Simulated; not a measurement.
# Br2, PBE: a self-consistent calculation at fixed positions

Program: an electronic-structure code (development build), plane waves with its own PAW datasets. The cell is a crystal's, with a point defect. It was generated, and needn't be a real material.

## Input

Lengths are in Å, energies in eV and positions fractional. Keys for the starting density, mixing and convergence are left out.

```yaml
crystal:
  lattice:
    - [4.159222, 0.019032, -0.010225]
    - [-2.063129, 3.535946, 0.001424]
    - [-2.089573, 1.165866, 6.089479]
  atoms:
    - { symbol: Br, position: [0.291803, 0.739676, 0.775804] }
    - { symbol: Br, position: [0.771053, 0.219379, 0.2772] }
kpoints:
  mp_grid: { grid: [5, 5, 3], shift: [0.5, 0.0, 0.5] }
magnetization:
  spin_polarized: false
scf:
  occupations: { method: fermi_dirac, width: 0.0327 }
  lower_state_search: "off"
hamiltonian:
  pseudopotentials: { kind: paw }
  xc: pbe
basis:
  ecutwfc: 420
```

## Result

- Free energy: -5564.3964 eV per cell, -2782.1982 eV per atom (its zero depends on the PAW datasets)
- Energy extrapolated to zero smearing: -5564.3808 eV per cell
- Valence electrons: 14
- k-points at the start of the run: 38
- Spin: not polarised

Electrons near each atom are the smooth valence density's integral over a sphere (radii in Å: Br 1.40). The spheres may overlap, only waves up to 11 Å⁻¹ are summed, and the values aren't ionic charges.

| Atom | Electrons |
|---|---|
| Br 1 | 5.68 |
| Br 2 | 5.68 |

Long-wave Fourier components of the smooth valence density, as its integral over the cell times exp(-iG·r), in electrons:

| h k l | d, Å | Re | Im |
|---|---|---|---|
| 0 0 1 | 6.085 | -0.05 | 0.01 |
| 1 0 0 | 3.530 | -0.46 | 0.09 |
| 1 -1 -1 | 3.509 | 0.04 | -0.01 |
| 0 1 0 | 3.482 | 0.44 | 0.06 |
| 1 0 -1 | 3.357 | -6.58 | 0.20 |
| 1 -1 0 | 3.324 | -6.17 | 2.09 |
| 0 1 1 | 3.303 | -6.44 | 0.24 |
| 0 0 2 | 3.043 | -5.39 | 1.86 |
| 1 0 1 | 2.820 | 4.54 | -1.73 |
| 1 -1 -2 | 2.818 | 4.85 | 0.03 |
| 0 1 -1 | 2.803 | 4.56 | 1.39 |
| 1 0 -2 | 2.571 | 0.28 | 0.04 |
| 0 1 2 | 2.541 | -0.20 | 0.04 |
| 1 -1 -3 | 2.110 | -0.03 | -0.01 |

This state isn't known to be the ground state.
